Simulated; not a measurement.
# CoO3Ca, PBE with spin-orbit coupling: a self-consistent calculation at fixed positions

Program: an electronic-structure code (development build), plane waves with its own PAW datasets. The cell is a crystal's, with a point defect. It was generated, and needn't be a real material.

## Input

Lengths are in Å, energies in eV and positions fractional. Keys for the starting density, mixing and convergence are left out.

```yaml
crystal:
  lattice:
    - [2.452078, 2.307737, 0.005548]
    - [2.468995, -2.325676, -0.020796]
    - [1.596919, -0.067736, -10.354141]
  atoms:
    - { symbol: Co, position: [0.74564, 0.759866, 0.4831], spin: 3, spin_axis: [0.72821, 0.68535, 0.00165] }
    - { symbol: O, position: [0.228935, 0.169548, 0.503613] }
    - { symbol: O, position: [0.853989, 0.832127, 0.31382] }
    - { symbol: Ca, position: [0.178674, 0.184026, 0.730811] }
    - { symbol: O, position: [0.751584, 0.789587, 0.670934] }
kpoints:
  mp_grid: { grid: [5, 5, 2], shift: [0.5, 0.0, 0.5] }
magnetization:
  noncollinear: true
  spin_orbit: true
scf:
  occupations: { method: fermi_dirac }
hamiltonian:
  pseudopotentials: { kind: paw_fr }
  xc: pbe
basis:
  ecutwfc: 420
```

## Result

- Free energy: -8642.8165 eV per cell, -1728.5633 eV per atom (its zero depends on the PAW datasets)
- Energy extrapolated to zero smearing: -8642.7908 eV per cell
- Valence electrons: 45
- k-points at the start of the run: 50
- Spin: spinor wavefunctions
- Total spin moment of the cell: about (1.6, 1.5, 2.2) μB

Electrons near each atom are the smooth valence density's integral over a sphere (radii in Å: Co 1.39, O 0.95, Ca 1.40). The spheres may overlap, only waves up to 11 Å⁻¹ are summed, and the values aren't ionic charges. The spin moments are the program's own, under a smooth weight round each atom that overlaps its neighbours', so an atom can show some of a neighbour's spin and they needn't add up to the total.

| Atom | Electrons | Spin moment (x, y, z), μB |
|---|---|---|
| Co 1 | 16.62 | 1.03, 0.95, 1.41 |
| O 2 | 5.45 | 0.08, 0.08, 0.12 |
| O 3 | 5.36 | 0.52, 0.47, 0.71 |
| Ca 4 | 8.60 | 0.00, 0.00, 0.00 |
| O 5 | 5.63 | 0.04, 0.04, 0.06 |

Long-wave Fourier components of the smooth valence density, as the integral over the cell of the density times exp(-iG·r), in electrons:

| h k l | d, Å | Re | Im |
|---|---|---|---|
| 0 0 1 | 10.349 | -28.6 | 7.25 |
| 0 0 2 | 5.174 | 5.48 | 0.05 |
| 0 0 3 | 3.450 | -5.64 | -8.55 |
| 0 1 0 | 3.363 | 9.10 | 11.9 |
| 1 0 0 | 3.345 | 5.78 | 11.3 |
| 0 1 1 | 3.313 | 1.65 | -10.4 |
| 1 0 1 | 3.279 | 4.27 | -11.0 |
| 1 0 -1 | 3.095 | -7.41 | -11.0 |
| 0 1 -1 | 3.095 | -10.9 | -12.7 |
| 0 1 2 | 2.982 | -4.46 | 8.19 |
| 1 0 2 | 2.944 | -6.65 | 8.79 |
| 1 0 -2 | 2.691 | -1.03 | 6.29 |
| 0 1 -2 | 2.681 | 1.67 | 7.65 |
| 0 0 4 | 2.587 | 17.1 | 6.50 |

This state isn't known to be the ground state.
